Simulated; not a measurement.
# CuO2Ca2Cl2, r2SCAN +U: a self-consistent calculation at fixed positions

Program: an electronic-structure code (development build), plane waves with its own PAW datasets. The cell matches entry 2002174 of the Crystallography Open Database, at 0.965 times its volume per atom.

## Input

Lengths are in Å, energies in eV and positions fractional. Keys for the starting density, mixing and convergence are left out.

```yaml
crystal:
  lattice:
    - [-1.91014947, 1.91014947, 7.39898817]
    - [1.91014947, -1.91014947, 7.39898817]
    - [1.91014947, 1.91014947, -7.39898817]
  atoms:
    - { symbol: Cu, position: [0.0, 0.0, 0.0] }
    - { symbol: O, position: [0.5, 0.0, 0.5] }
    - { symbol: O, position: [0.0, 0.5, 0.5] }
    - { symbol: Ca, position: [0.3957, 0.3957, 0.0] }
    - { symbol: Ca, position: [0.6043, 0.6043, 0.0] }
    - { symbol: Cl, position: [0.1826, 0.1826, 0.0] }
    - { symbol: Cl, position: [0.8174, 0.8174, 0.0] }
kpoints:
  mp_grid: { grid: [5, 5, 7], shift: [0.0, 0.0, 0.5] }
magnetization:
  spin_polarized: true
scf:
  occupations: { method: fermi_dirac }
hamiltonian:
  pseudopotentials: { kind: paw }
  xc: r2scan
  hubbard:
    projectors: all-electron-ortho-atomic
    sites: [{ species: Cu, l: d, u_eff: 6.73 }]
basis:
  ecutwfc: 500
```

## Result

- Free energy: -13588.6405 eV per cell, -1941.2344 eV per atom (its zero depends on the PAW datasets)
- Energy extrapolated to zero smearing: -13588.6388 eV per cell
- Valence electrons: 65
- k-points at the start of the run: 54
- Spin: collinear
- Total spin moment of the cell: about -1.0 μB

Electrons near each atom are the smooth valence density's integral over a sphere (radii in Å: Cu 1.40, O 0.95, Ca 1.40, Cl 1.28). The spheres may overlap, only waves up to 11 Å⁻¹ are summed, and the values aren't ionic charges. The spin moments are the program's own, from other spheres that don't overlap.

| Atom | Electrons | Spin moment, μB |
|---|---|---|
| Cu 1 | 19.39 | -0.75 |
| O 2 | 5.78 | -0.11 |
| O 3 | 5.78 | -0.11 |
| Ca 4 | 8.50 | 0.00 |
| Ca 5 | 8.50 | 0.00 |
| Cl 6 | 6.29 | 0.00 |
| Cl 7 | 6.29 | 0.00 |

Eigenvalues of the Hubbard occupation matrices (spin up; spin down):

- Cu 1 3d: 0.30 0.98 1.00 1.00 1.00; 0.99 0.99 1.00 1.00 1.00

Long-wave Fourier components of the smooth valence density, as its integral over the cell times exp(-iG·r), in electrons:

| h k l | d, Å | Re | Im |
|---|---|---|---|
| 1 1 -1 | 7.399 | 25.8 | 0.00 |
| 2 2 -2 | 3.700 | 13.4 | 0.00 |
| 0 1 0 | 3.699 | 8.96 | 0.00 |
| 0 1 -1 | 3.699 | 8.96 | 0.00 |
| 1 0 0 | 3.699 | 8.96 | 0.00 |
| 1 0 -1 | 3.699 | 8.96 | 0.00 |
| 1 2 -2 | 3.020 | 11.9 | 0.00 |
| 1 2 -1 | 3.020 | 11.9 | 0.00 |
| 2 1 -2 | 3.020 | 11.9 | 0.00 |
| 2 1 -1 | 3.020 | 11.9 | 0.00 |
| 0 0 1 | 2.701 | 21.5 | 0.00 |
| 1 -1 0 | 2.701 | 21.5 | 0.00 |
| 0 2 -1 | 2.538 | 4.23 | 0.00 |
| 1 1 0 | 2.538 | 4.23 | 0.00 |

This state isn't known to be the ground state.
